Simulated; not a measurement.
# Mg2Sn2Sr, PBEsol: a self-consistent calculation at fixed positions

Program: an electronic-structure code (development build), plane waves with its own PAW datasets. The cell is a known structure type with other elements put in, at an estimated volume. It was generated, and needn't be a real material.

## Input

Lengths are in Å, energies in eV and positions fractional. Keys for the starting density, mixing and convergence are left out.

```yaml
crystal:
  lattice:
    - [4.622286, 0.0, 0.0]
    - [-2.311143, 4.003018, 0.0]
    - [0.0, 0.0, 7.700532]
  atoms:
    - { symbol: Mg, position: [0.3333, 0.6667, 0.6286] }
    - { symbol: Mg, position: [0.6667, 0.3333, 0.3714] }
    - { symbol: Sn, position: [0.3333, 0.6667, 0.2571] }
    - { symbol: Sn, position: [0.6667, 0.3333, 0.7429] }
    - { symbol: Sr, position: [0.0, 0.0, 0.0] }
kpoints:
  mp_grid: { grid: [5, 5, 3], shift: [0.0, 0.0, 0.5] }
magnetization:
  spin_polarized: false
scf:
  occupations: { method: cold, width: 0.0866 }
  lower_state_search: "off"
hamiltonian:
  pseudopotentials: { kind: paw }
  xc: pbesol
basis:
  ecutwfc: 420
```

## Result

- Free energy: -19217.1695 eV per cell, -3843.4339 eV per atom (its zero depends on the PAW datasets)
- Energy extrapolated to zero smearing: -19217.1684 eV per cell
- Valence electrons: 58
- k-points at the start of the run: 24
- Spin: not polarised

Electrons near each atom are the smooth valence density's integral over a sphere (radii in Å: Mg 1.40, Sn 1.40, Sr 1.40). The spheres may overlap, only waves up to 11 Å⁻¹ are summed, and the values aren't ionic charges.

| Atom | Electrons |
|---|---|
| Mg 1 | 8.97 |
| Mg 2 | 8.97 |
| Sn 3 | 12.40 |
| Sn 4 | 12.40 |
| Sr 5 | 8.05 |

Long-wave Fourier components of the smooth valence density, as its integral over the cell times exp(-iG·r), in electrons:

| h k l | d, Å | Re | Im |
|---|---|---|---|
| 0 0 1 | 7.700 | -5.38 | 0.00 |
| 0 1 0 | 4.003 | -11.9 | 0.00 |
| 1 0 0 | 4.003 | -11.9 | 0.00 |
| 1 -1 0 | 4.003 | -11.9 | 0.00 |
| 0 0 2 | 3.850 | -14.4 | 0.00 |
| 0 1 1 | 3.552 | 17.8 | 0.00 |
| 0 1 -1 | 3.552 | 4.47 | 0.00 |
| 1 0 1 | 3.552 | 4.47 | 0.00 |
| 1 0 -1 | 3.552 | 17.8 | 0.00 |
| 1 -1 1 | 3.552 | 17.8 | 0.00 |
| 1 -1 -1 | 3.552 | 4.48 | 0.00 |
| 0 1 2 | 2.775 | 22.7 | 0.00 |
| 0 1 -2 | 2.775 | 1.41 | 0.00 |
| 1 0 2 | 2.775 | 1.41 | 0.00 |

This state isn't known to be the ground state.
